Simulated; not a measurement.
# O6TaCrBa2, r2SCAN: a self-consistent calculation at fixed positions

Program: an electronic-structure code (development build), plane waves with its own PAW datasets. The cell is a known structure type with other elements put in, at an estimated volume. It was generated, and needn't be a real material.

## Input

Lengths are in Å, energies in eV and positions fractional. Keys for the starting density, mixing and convergence are left out.

```yaml
crystal:
  lattice:
    - [0.0, 5.742899, 0.0]
    - [5.742899, 0.0, 0.0]
    - [2.871449, 2.871449, -4.072851]
  atoms:
    - { symbol: O, position: [0.278, 0.242, 0.0] }
    - { symbol: O, position: [0.242, 0.722, 0.0] }
    - { symbol: O, position: [0.722, 0.758, 0.0] }
    - { symbol: O, position: [0.758, 0.278, 0.0] }
    - { symbol: Ta, position: [0.5, 0.5, 0.0] }
    - { symbol: O, position: [0.269, 0.269, 0.462] }
    - { symbol: O, position: [0.731, 0.731, 0.538] }
    - { symbol: Cr, position: [0.0, 0.0, 0.0] }
    - { symbol: Ba, position: [0.75, 0.25, 0.5] }
    - { symbol: Ba, position: [0.25, 0.75, 0.5] }
kpoints:
  mp_grid: { grid: [4, 4, 5], shift: [0.0, 0.0, 0.0] }
magnetization:
  spin_polarized: false
scf:
  occupations: { method: methfessel_paxton, width: 0.0781 }
  lower_state_search: "off"
hamiltonian:
  pseudopotentials: { kind: paw }
  xc: r2scan
basis:
  ecutwfc: 500
```

## Result

- Free energy: -28679.4130 eV per cell, -2867.9413 eV per atom (its zero depends on the PAW datasets)
- Energy extrapolated to zero smearing: -28679.4103 eV per cell
- Valence electrons: 83
- k-points at the start of the run: 42
- Spin: not polarised

Electrons near each atom are the smooth valence density's integral over a sphere (radii in Å: O 0.95, Ta 1.40, Cr 1.40, Ba 1.40). The spheres may overlap, only waves up to 11 Å⁻¹ are summed, and the values aren't ionic charges.

| Atom | Electrons |
|---|---|
| O 1 | 5.76 |
| O 2 | 5.76 |
| O 3 | 5.76 |
| O 4 | 5.76 |
| Ta 5 | 12.47 |
| O 6 | 5.79 |
| O 7 | 5.79 |
| Cr 8 | 13.20 |
| Ba 9 | 7.41 |
| Ba 10 | 7.41 |

Long-wave Fourier components of the smooth valence density, as its integral over the cell times exp(-iG·r), in electrons:

| h k l | d, Å | Re | Im |
|---|---|---|---|
| 0 1 0 | 4.694 | -0.53 | 0.00 |
| 0 1 1 | 4.694 | -0.53 | 0.00 |
| 1 0 0 | 4.694 | -0.53 | 0.00 |
| 1 0 1 | 4.694 | -0.53 | 0.00 |
| 0 0 1 | 4.073 | 19.4 | 0.00 |
| 1 1 1 | 4.061 | 18.9 | 0.00 |
| 1 -1 0 | 4.061 | 18.9 | 0.00 |
| 1 1 0 | 2.876 | 12.7 | 0.00 |
| 1 1 2 | 2.876 | 12.7 | 0.00 |
| 1 -1 1 | 2.876 | 12.7 | 0.00 |
| 1 -1 -1 | 2.876 | 12.7 | 0.00 |
| 0 2 1 | 2.871 | 13.2 | 0.00 |
| 2 0 1 | 2.871 | 13.2 | 0.00 |
| 0 1 -1 | 2.455 | 4.78 | 0.00 |

This state isn't known to be the ground state.
